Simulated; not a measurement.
# K3Br3, r2SCAN: a self-consistent calculation at fixed positions

Program: an electronic-structure code (development build), plane waves with its own PAW datasets. The cell is a known structure type with other elements put in, at an estimated volume, with no exact symmetry. It was generated, and needn't be a real material.

## Input

Lengths are in Å, energies in eV and positions fractional. Keys for the starting density, mixing and convergence are left out.

```yaml
crystal:
  lattice:
    - [2.38208714, 4.0587824, -0.01879987]
    - [-4.70598625, -0.03360675, 0.05638957]
    - [-0.15495395, 0.02980978, 12.61699673]
  atoms:
    - { symbol: K, position: [0.98839, 0.96074, 0.43727] }
    - { symbol: K, position: [0.948488, 0.983783, 0.768278] }
    - { symbol: K, position: [0.002517, 0.008472, 0.085396] }
    - { symbol: Br, position: [0.642304, 0.263267, 0.606923] }
    - { symbol: Br, position: [0.709721, 0.297973, 0.936411] }
    - { symbol: Br, position: [0.643213, 0.313581, 0.262734] }
kpoints:
  mp_grid: { grid: [5, 5, 2], shift: [0.5, 0.5, 0.0] }
magnetization:
  spin_polarized: false
scf:
  occupations: { method: fermi_dirac }
  lower_state_search: "off"
hamiltonian:
  pseudopotentials: { kind: paw }
  xc: r2scan
basis:
  ecutwfc: 500
```

## Result

- Free energy: -13017.3647 eV per cell, -2169.5608 eV per atom (its zero depends on the PAW datasets)
- Energy extrapolated to zero smearing: -13017.3647 eV per cell
- Valence electrons: 48
- k-points at the start of the run: 26
- Spin: not polarised

Electrons near each atom are the smooth valence density's integral over a sphere (radii in Å: K 1.40, Br 1.40). The spheres may overlap, only waves up to 11 Å⁻¹ are summed, and the values aren't ionic charges.

| Atom | Electrons |
|---|---|
| K 1 | 7.79 |
| K 2 | 7.82 |
| K 3 | 7.82 |
| Br 4 | 6.11 |
| Br 5 | 6.13 |
| Br 6 | 6.09 |

Long-wave Fourier components of the smooth valence density, as its integral over the cell times exp(-iG·r), in electrons:

| h k l | d, Å | Re | Im |
|---|---|---|---|
| 0 0 1 | 12.614 | 0.83 | 0.90 |
| 0 0 2 | 6.307 | 1.13 | -0.16 |
| 0 0 3 | 4.205 | 0.01 | -5.16 |
| 1 -1 0 | 4.092 | 9.31 | -8.96 |
| 1 0 0 | 4.042 | 11.7 | 13.7 |
| 0 1 0 | 4.041 | 15.1 | -11.0 |
| 1 -1 -1 | 3.914 | 2.27 | 2.70 |
| 0 1 1 | 3.874 | -0.17 | -0.10 |
| 1 -1 1 | 3.871 | -3.03 | 1.04 |
| 1 0 1 | 3.854 | -0.55 | 1.52 |
| 1 0 -1 | 3.843 | 3.76 | -0.20 |
| 0 1 -1 | 3.822 | -0.38 | -3.25 |
| 1 -1 -2 | 3.462 | 0.18 | -0.84 |
| 0 1 2 | 3.439 | -0.20 | -0.18 |

This state isn't known to be the ground state.
